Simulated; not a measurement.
# Cs2TiBr6, a composed functional: a self-consistent calculation at fixed positions

Program: an electronic-structure code (development build), plane waves with its own PAW datasets. The cell is a known structure type with other elements put in, at an estimated volume. It was generated, and needn't be a real material.

## Input

Lengths are in Å, energies in eV and positions fractional. Keys for the starting density, mixing and convergence are left out.

```yaml
crystal:
  lattice:
    - [0.0, 5.3788492, 5.3788492]
    - [5.3788492, 0.0, 5.3788492]
    - [5.3788492, 5.3788492, 0.0]
  atoms:
    - { symbol: Cs, position: [0.25, 0.25, 0.25] }
    - { symbol: Cs, position: [0.75, 0.75, 0.75] }
    - { symbol: Ti, position: [0.0, 0.0, 0.0] }
    - { symbol: Br, position: [0.2306, 0.7694, 0.2306] }
    - { symbol: Br, position: [0.2306, 0.7694, 0.7694] }
    - { symbol: Br, position: [0.7694, 0.2306, 0.7694] }
    - { symbol: Br, position: [0.7694, 0.2306, 0.2306] }
    - { symbol: Br, position: [0.2306, 0.2306, 0.7694] }
    - { symbol: Br, position: [0.7694, 0.7694, 0.2306] }
kpoints:
  mp_grid: { grid: [3, 3, 3], shift: [0.0, 0.0, 0.0] }
magnetization:
  spin_polarized: false
scf:
  occupations: { method: gaussian, width: 0.0901 }
  lower_state_search: "off"
hamiltonian:
  pseudopotentials: { kind: paw }
  xc:
    exchange: { pbe: { weight: 1.0, kappa: 0.926, mu: 0.131 } }
    correlation: pbesol
total_charge: 2
basis:
  ecutwfc: 420
```

## Result

- Free energy: -30133.3616 eV per cell, -3348.1513 eV per atom (its zero depends on the PAW datasets)
- Energy extrapolated to zero smearing: -30133.3216 eV per cell
- Valence electrons: 70
- k-points at the start of the run: 4
- Spin: not polarised

Electrons near each atom are the smooth valence density's integral over a sphere (radii in Å: Cs 1.40, Ti 1.40, Br 1.40). The spheres may overlap, only waves up to 11 Å⁻¹ are summed, and the values aren't ionic charges.

| Atom | Electrons |
|---|---|
| Cs 1 | 6.64 |
| Cs 2 | 6.64 |
| Ti 3 | 10.92 |
| Br 4 | 5.92 |
| Br 5 | 5.92 |
| Br 6 | 5.92 |
| Br 7 | 5.92 |
| Br 8 | 5.92 |
| Br 9 | 5.92 |

Long-wave Fourier components of the smooth valence density, as its integral over the cell times exp(-iG·r), in electrons:

| h k l | d, Å | Re | Im |
|---|---|---|---|
| 0 0 1 | 6.211 | 14.4 | 0.00 |
| 0 1 0 | 6.211 | 14.4 | 0.00 |
| 1 0 0 | 6.211 | 14.4 | 0.00 |
| 1 1 1 | 6.211 | 14.4 | 0.00 |
| 0 1 1 | 5.379 | 8.43 | 0.00 |
| 1 0 1 | 5.379 | 8.43 | 0.00 |
| 1 1 0 | 5.379 | 8.43 | 0.00 |
| 0 1 -1 | 3.803 | 9.71 | 0.00 |
| 1 0 -1 | 3.803 | 9.71 | 0.00 |
| 1 1 2 | 3.803 | 9.71 | 0.00 |
| 1 2 1 | 3.803 | 9.71 | 0.00 |
| 1 -1 0 | 3.803 | 9.71 | 0.00 |
| 2 1 1 | 3.803 | 9.71 | 0.00 |
| 0 1 2 | 3.244 | 6.78 | 0.00 |

This state isn't known to be the ground state.
